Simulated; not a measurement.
# HgPdO6H3, r2SCAN: a self-consistent calculation at fixed positions

Program: an electronic-structure code (development build), plane waves with its own PAW datasets. The cell is a known structure type with other elements put in, then strained and with its atoms displaced. It was generated, and needn't be a real material.

## Input

Lengths are in Å, energies in eV and positions fractional. Keys for the starting density, mixing and convergence are left out.

```yaml
crystal:
  lattice:
    - [4.440797, 0.048269, 0.045927]
    - [2.209065, 4.447265, 0.031201]
    - [1.28248, 1.846797, 4.718768]
  atoms:
    - { symbol: Hg, position: [0.973724, 0.018428, 0.000221] }
    - { symbol: Pd, position: [0.517218, 0.530198, 0.47805] }
    - { symbol: O, position: [0.787382, 0.427482, 0.72683] }
    - { symbol: O, position: [0.556307, 0.88976, 0.305329] }
    - { symbol: O, position: [0.50974, 0.133314, 0.644332] }
    - { symbol: H, position: [0.706909, 0.119447, 0.713365] }
    - { symbol: O, position: [0.271805, 0.589622, 0.231874] }
    - { symbol: O, position: [0.85771, 0.371222, 0.273204] }
    - { symbol: H, position: [0.958491, 0.265671, 0.45996] }
    - { symbol: O, position: [0.17638, 0.67104, 0.72474] }
    - { symbol: H, position: [0.193675, 0.576731, 0.903673] }
kpoints:
  mp_grid: { grid: [5, 5, 4], shift: [0.5, 0.5, 0.5] }
magnetization:
  spin_polarized: false
scf:
  occupations: { method: fermi_dirac, width: 0.0151 }
  lower_state_search: "off"
hamiltonian:
  pseudopotentials: { kind: paw }
  xc: r2scan
basis:
  ecutwfc: 500
```

## Result

- Free energy: -24252.3065 eV per cell, -2204.7551 eV per atom (its zero depends on the PAW datasets)
- Energy extrapolated to zero smearing: -24252.3036 eV per cell
- Valence electrons: 77
- k-points at the start of the run: 50
- Spin: not polarised

Electrons near each atom are the smooth valence density's integral over a sphere (radii in Å: Hg 1.40, Pd 1.40, O 0.95, H 0.66). The spheres may overlap, only waves up to 11 Å⁻¹ are summed, and the values aren't ionic charges.

| Atom | Electrons |
|---|---|
| Hg 1 | 19.10 |
| Pd 2 | 20.91 |
| O 3 | 5.91 |
| O 4 | 5.73 |
| O 5 | 5.90 |
| H 6 | 1.11 |
| O 7 | 5.82 |
| O 8 | 6.03 |
| H 9 | 1.04 |
| O 10 | 6.07 |
| H 11 | 1.43 |

Long-wave Fourier components of the smooth valence density, as its integral over the cell times exp(-iG·r), in electrons:

| h k l | d, Å | Re | Im |
|---|---|---|---|
| 0 0 1 | 4.702 | -5.46 | -1.81 |
| 0 1 0 | 4.119 | -6.12 | 0.79 |
| 1 0 0 | 3.944 | -1.86 | 5.48 |
| 0 1 1 | 3.877 | 27.8 | 0.24 |
| 1 1 1 | 3.677 | -1.39 | 5.35 |
| 1 1 0 | 3.657 | 26.9 | -2.12 |
| 1 0 1 | 3.144 | 27.0 | 1.11 |
| 1 0 -1 | 2.912 | 25.6 | -4.09 |
| 0 1 -1 | 2.655 | 16.3 | -2.47 |
| 1 1 2 | 2.472 | 22.7 | 0.01 |
| 0 1 2 | 2.465 | 5.58 | -3.76 |
| 1 2 1 | 2.464 | 12.3 | -3.19 |
| 1 1 -1 | 2.454 | 8.69 | 2.82 |
| 1 -1 0 | 2.413 | 2.00 | 5.33 |

This state isn't known to be the ground state.
